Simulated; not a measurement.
# O2CF4, PBE: a self-consistent calculation at fixed positions

Program: an electronic-structure code (development build), plane waves with its own PAW datasets. The system is an isolated atom, molecule or cluster in a periodic box.

## Input

Lengths are in Å, energies in eV and positions fractional. Keys for the starting density, mixing and convergence are left out.

```yaml
crystal:
  lattice:
    - [10.229239, 0.0, 0.0]
    - [0.0, 10.729398, 0.0]
    - [0.0, 0.0, 10.623127]
  atoms:
    - { symbol: O, position: [0.493327503, 0.513479645, 0.411630284] }
    - { symbol: C, position: [0.510119645, 0.455621541, 0.533972988] }
    - { symbol: O, position: [0.532952364, 0.558357507, 0.620074429] }
    - { symbol: F, position: [0.605445006, 0.55818826, 0.379925571] }
    - { symbol: F, position: [0.394554994, 0.409558007, 0.561467064] }
    - { symbol: F, position: [0.601467203, 0.376162513, 0.528823948] }
    - { symbol: F, position: [0.450751378, 0.623837487, 0.617073373] }
kpoints:
  mp_grid: { grid: [1, 1, 1], shift: [0.0, 0.0, 0.0] }
magnetization:
  spin_polarized: false
scf:
  occupations: { method: fermi_dirac }
  lower_state_search: "off"
hamiltonian:
  pseudopotentials: { kind: paw }
  xc: pbe
total_charge: 1
basis:
  ecutwfc: 420
```

## Result

- Free energy: -4596.5511 eV per cell, -656.6502 eV per atom (its zero depends on the PAW datasets)
- Energy extrapolated to zero smearing: -4596.4510 eV per cell
- Valence electrons: 43
- k-points at the start of the run: 1
- Spin: not polarised

Electrons near each atom are the smooth valence density's integral over a sphere (radii in Å: O 0.95, C 1.06, F 0.96). The spheres may overlap, only waves up to 11 Å⁻¹ are summed, and the values aren't ionic charges.

| Atom | Electrons |
|---|---|
| O 1 | 5.96 |
| C 2 | 6.01 |
| O 3 | 6.72 |
| F 4 | 6.84 |
| F 5 | 6.85 |
| F 6 | 6.90 |
| F 7 | 7.42 |

Long-wave Fourier components of the smooth valence density, as its integral over the cell times exp(-iG·r), in electrons:

| h k l | d, Å | Re | Im |
|---|---|---|---|
| 0 1 0 | 10.729 | -36.0 | 0.17 |
| 0 0 1 | 10.623 | -35.3 | 5.25 |
| 1 0 0 | 10.229 | -37.1 | 3.10 |
| 0 1 1 | 7.549 | 29.2 | -1.29 |
| 0 1 -1 | 7.549 | 29.6 | 5.03 |
| 1 1 0 | 7.404 | 31.4 | -3.85 |
| 1 -1 0 | 7.404 | 31.0 | -1.65 |
| 1 0 1 | 7.369 | 34.2 | -7.38 |
| 1 0 -1 | 7.369 | 26.4 | 2.60 |
| 1 1 1 | 6.074 | -28.4 | 5.56 |
| 1 1 -1 | 6.074 | -23.3 | -3.17 |
| 1 -1 1 | 6.074 | -29.0 | 4.61 |
| 1 -1 -1 | 6.074 | -20.9 | 0.93 |
| 0 2 0 | 5.365 | 19.2 | -1.06 |

This state isn't known to be the ground state.
